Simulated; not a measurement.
# Bi3SnO8Cl2Tb2, r2SCAN: a self-consistent calculation at fixed positions

Program: an electronic-structure code (development build), plane waves with its own PAW datasets. The cell is a crystal's, with a point defect. It was generated, and needn't be a real material.

## Input

Lengths are in Å, energies in eV and positions fractional. Keys for the starting density, mixing and convergence are left out.

```yaml
crystal:
  lattice:
    - [7.813955, 0.130837, -0.310957]
    - [0.065419, 3.867555, 0.014255]
    - [3.54909, 0.098231, 8.835552]
  atoms:
    - { symbol: Bi, position: [0.390227, 0.513764, 0.722662] }
    - { symbol: Sn, position: [0.884427, 0.495043, 0.726947] }
    - { symbol: Bi, position: [0.095707, 0.497994, 0.290453] }
    - { symbol: Bi, position: [0.611226, 0.487199, 0.278038] }
    - { symbol: O, position: [0.313604, 0.00218, 0.841354] }
    - { symbol: O, position: [0.838092, 0.997968, 0.835722] }
    - { symbol: O, position: [0.082041, 0.513478, 0.844592] }
    - { symbol: O, position: [0.576565, 0.507716, 0.840175] }
    - { symbol: O, position: [0.175018, 0.01843, 0.158949] }
    - { symbol: O, position: [0.672312, 0.002562, 0.158852] }
    - { symbol: O, position: [0.425751, 0.506652, 0.155962] }
    - { symbol: O, position: [0.917297, 0.518676, 0.160865] }
    - { symbol: Cl, position: [0.253296, 0.01278, 0.503581] }
    - { symbol: Cl, position: [0.761418, 0.984102, 0.489813] }
    - { symbol: Tb, position: [0.002645, 0.980624, 0.006846], spin: 6.0 }
    - { symbol: Tb, position: [0.488653, 0.017821, 0.009109], spin: 6.0 }
kpoints:
  mp_grid: { grid: [3, 5, 2], shift: [0.0, 0.5, 0.5] }
magnetization:
  spin_polarized: true
scf:
  occupations: { method: methfessel_paxton, width: 0.1003 }
hamiltonian:
  pseudopotentials: { kind: paw }
  xc: r2scan
basis:
  ecutwfc: 500
```

## Result

- Free energy: -69914.6337 eV per cell, -4369.6646 eV per atom (its zero depends on the PAW datasets)
- Energy extrapolated to zero smearing: -69914.6344 eV per cell
- Valence electrons: 159
- k-points at the start of the run: 15
- Spin: collinear
- Total spin moment of the cell: about 13.0 μB

Electrons near each atom are the smooth valence density's integral over a sphere (radii in Å: Bi 1.40, Sn 1.40, O 0.95, Cl 1.28, Tb 1.40). The spheres may overlap, only waves up to 11 Å⁻¹ are summed, and the values aren't ionic charges. The spin moments are the program's own, from other spheres that don't overlap.

| Atom | Electrons | Spin moment, μB |
|---|---|---|
| Bi 1 | 12.76 | 0.00 |
| Sn 2 | 12.13 | 0.07 |
| Bi 3 | 12.64 | 0.00 |
| Bi 4 | 12.75 | 0.00 |
| O 5 | 5.73 | 0.02 |
| O 6 | 5.69 | 0.14 |
| O 7 | 5.70 | 0.07 |
| O 8 | 5.72 | 0.05 |
| O 9 | 5.73 | 0.01 |
| O 10 | 5.74 | 0.02 |
| O 11 | 5.74 | 0.01 |
| O 12 | 5.76 | 0.01 |
| Cl 13 | 6.20 | 0.03 |
| Cl 14 | 6.20 | 0.05 |
| Tb 15 | 16.68 | 6.05 |
| Tb 16 | 16.65 | 6.01 |

Long-wave Fourier components of the smooth valence density, as its integral over the cell times exp(-iG·r), in electrons:

| h k l | d, Å | Re | Im |
|---|---|---|---|
| 0 0 1 | 8.969 | 37.3 | -2.31 |
| 1 0 0 | 7.364 | 0.81 | -0.94 |
| 1 0 1 | 6.947 | 1.47 | -1.64 |
| 1 0 -1 | 4.938 | -2.45 | -1.19 |
| 1 0 2 | 4.571 | 0.27 | 0.20 |
| 0 0 2 | 4.485 | -18.0 | -0.29 |
| 2 0 1 | 3.896 | -2.18 | -2.07 |
| 0 1 0 | 3.866 | -2.38 | 0.69 |
| 2 0 0 | 3.682 | 24.8 | 2.60 |
| 0 1 1 | 3.562 | 22.1 | -1.07 |
| 0 1 -1 | 3.538 | 25.4 | 2.11 |
| 2 0 2 | 3.474 | 24.0 | -1.07 |
| 1 1 0 | 3.464 | 0.25 | 0.43 |
| 1 1 1 | 3.428 | 1.87 | 3.69 |

This state isn't known to be the ground state. An open f shell has many self-consistent states, and a run often ends in a higher one.
